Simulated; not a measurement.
# K2LuF5, a composed functional: a self-consistent calculation at fixed positions

Program: an electronic-structure code (development build), plane waves with its own PAW datasets. The cell is a known structure type with other elements put in, at an estimated volume. It was generated, and needn't be a real material.

## Input

Lengths are in Å, energies in eV and positions fractional. Keys for the starting density, mixing and convergence are left out.

```yaml
crystal:
  lattice:
    - [6.036113, 0.0, 0.0]
    - [0.0, 6.036113, 0.0]
    - [0.0, 0.0, 3.743098]
  atoms:
    - { symbol: K, position: [0.0, 0.5, 0.5] }
    - { symbol: K, position: [0.5, 0.0, 0.5] }
    - { symbol: Lu, position: [0.0, 0.0, 0.0] }
    - { symbol: F, position: [0.0, 0.0, 0.5] }
    - { symbol: F, position: [0.219, 0.219, 0.0] }
    - { symbol: F, position: [0.781, 0.219, 0.0] }
    - { symbol: F, position: [0.781, 0.781, 0.0] }
    - { symbol: F, position: [0.219, 0.781, 0.0] }
kpoints:
  mp_grid: { grid: [2, 2, 3], shift: [0, 0, 0] }
magnetization:
  spin_polarized: false
scf:
  occupations: { method: fermi_dirac }
hamiltonian:
  pseudopotentials: { kind: paw }
  xc:
    exchange: pbe
    correlation: pbe
    exx: { coeff: 0.231, omega: 0.155 }
basis:
  ecutwfc: 420
```

## Result

The hybrid ran on the mesh above. Its free energy and density were then corrected to a 3×3×5 mesh, by adding the change that a PBE run showed between the two meshes.

- Free energy: -21859.2033 eV per cell, -2732.4004 eV per atom (its zero depends on the PAW datasets)
- Valence electrons: 78
- k-points at the start of the run: 6
- Spin: not polarised

Electrons near each atom are the smooth valence density's integral over a sphere (radii in Å: K 1.40, Lu 1.40, F 0.96). The spheres may overlap, only waves up to 11 Å⁻¹ are summed, and the values aren't ionic charges.

| Atom | Electrons |
|---|---|
| K 1 | 7.82 |
| K 2 | 7.82 |
| Lu 3 | 25.21 |
| F 4 | 7.00 |
| F 5 | 6.86 |
| F 6 | 6.86 |
| F 7 | 6.86 |
| F 8 | 6.86 |

Long-wave Fourier components of the smooth valence density, as its integral over the cell times exp(-iG·r), in electrons:

| h k l | d, Å | Re | Im |
|---|---|---|---|
| 0 1 0 | 6.036 | 34.1 | 0.00 |
| 1 0 0 | 6.036 | 34.1 | 0.00 |
| 1 1 0 | 4.268 | 14.6 | 0.00 |
| 1 -1 0 | 4.268 | 14.6 | 0.00 |
| 0 0 1 | 3.743 | 26.0 | 0.00 |
| 0 1 1 | 3.181 | 16.6 | 0.00 |
| 0 1 -1 | 3.181 | 16.6 | 0.00 |
| 1 0 1 | 3.181 | 16.6 | 0.00 |
| 1 0 -1 | 3.181 | 16.6 | 0.00 |
| 0 2 0 | 3.018 | 12.4 | 0.00 |
| 2 0 0 | 3.018 | 12.4 | 0.00 |
| 1 1 1 | 2.814 | 21.7 | 0.00 |
| 1 1 -1 | 2.814 | 21.7 | 0.00 |
| 1 -1 1 | 2.814 | 21.7 | 0.00 |

This state isn't known to be the ground state.
